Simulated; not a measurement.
# In4Na4, r2SCAN: a self-consistent calculation at fixed positions

Program: an electronic-structure code (development build), plane waves with its own PAW datasets. The cell is a slab in vacuum. It was generated, and needn't be a real material.

## Input

Lengths are in Å, energies in eV and positions fractional. Keys for the starting density, mixing and convergence are left out.

```yaml
crystal:
  lattice:
    - [5.251622, 0.0, 0.0]
    - [-2.678479, -4.475792, 0.0]
    - [0.0, 0.0, 24.39130831]
  atoms:
    - { symbol: In, position: [0.312431, 0.719031, 0.43595376] }
    - { symbol: In, position: [0.968567, 0.047039, 0.6096799] }
    - { symbol: In, position: [0.976975, 0.072961, 0.48193972] }
    - { symbol: In, position: [0.642538, 0.401605, 0.65151521] }
    - { symbol: Na, position: [0.977003, 0.049901, 0.34848479] }
    - { symbol: Na, position: [0.647023, 0.390149, 0.52337575] }
    - { symbol: Na, position: [0.638818, 0.383311, 0.39202587] }
    - { symbol: Na, position: [0.315244, 0.735996, 0.56613661] }
kpoints:
  mp_grid: { grid: [4, 4, 1], shift: [0.5, 0.0, 0.0] }
magnetization:
  spin_polarized: false
scf:
  occupations: { method: fermi_dirac, width: 0.0288 }
  lower_state_search: "off"
hamiltonian:
  pseudopotentials: { kind: paw }
  xc: r2scan
efield:
  axis: 3
  dipole_correction: true
  amplitude: -0.187
basis:
  ecutwfc: 500
```

## Result

- Free energy: -28401.8981 eV per cell, -3550.2373 eV per atom (its zero depends on the PAW datasets)
- Energy extrapolated to zero smearing: -28401.8975 eV per cell
- Valence electrons: 88
- k-points at the start of the run: 8
- Spin: not polarised

Electrons near each atom are the smooth valence density's integral over a sphere (radii in Å: In 1.40, Na 1.40). The spheres may overlap, only waves up to 11 Å⁻¹ are summed, and the values aren't ionic charges.

| Atom | Electrons |
|---|---|
| In 1 | 11.41 |
| In 2 | 11.40 |
| In 3 | 11.41 |
| In 4 | 11.31 |
| Na 5 | 8.19 |
| Na 6 | 8.30 |
| Na 7 | 8.27 |
| Na 8 | 8.28 |

Long-wave Fourier components of the smooth valence density, as its integral over the cell times exp(-iG·r), in electrons:

| h k l | d, Å | Re | Im |
|---|---|---|---|
| 0 0 1 | 24.391 | -71.2 | 4.28 |
| 0 0 2 | 12.196 | 32.5 | -4.45 |
| 0 0 3 | 8.130 | 3.16 | 0.27 |
| 0 0 4 | 6.098 | -17.4 | 4.70 |
| 0 0 5 | 4.878 | 10.4 | -6.74 |
| 1 -1 0 | 4.553 | 8.70 | -2.05 |
| 1 0 0 | 4.506 | 4.59 | 7.70 |
| 0 1 0 | 4.476 | 3.53 | -7.76 |
| 1 -1 1 | 4.476 | 0.58 | -0.14 |
| 1 -1 -1 | 4.476 | -10.3 | -0.89 |
| 1 0 1 | 4.431 | -7.92 | -6.88 |
| 1 0 -1 | 4.431 | 1.06 | -0.34 |
| 0 1 1 | 4.402 | -0.68 | -0.09 |
| 0 1 -1 | 4.402 | -5.60 | 8.10 |

This state isn't known to be the ground state.
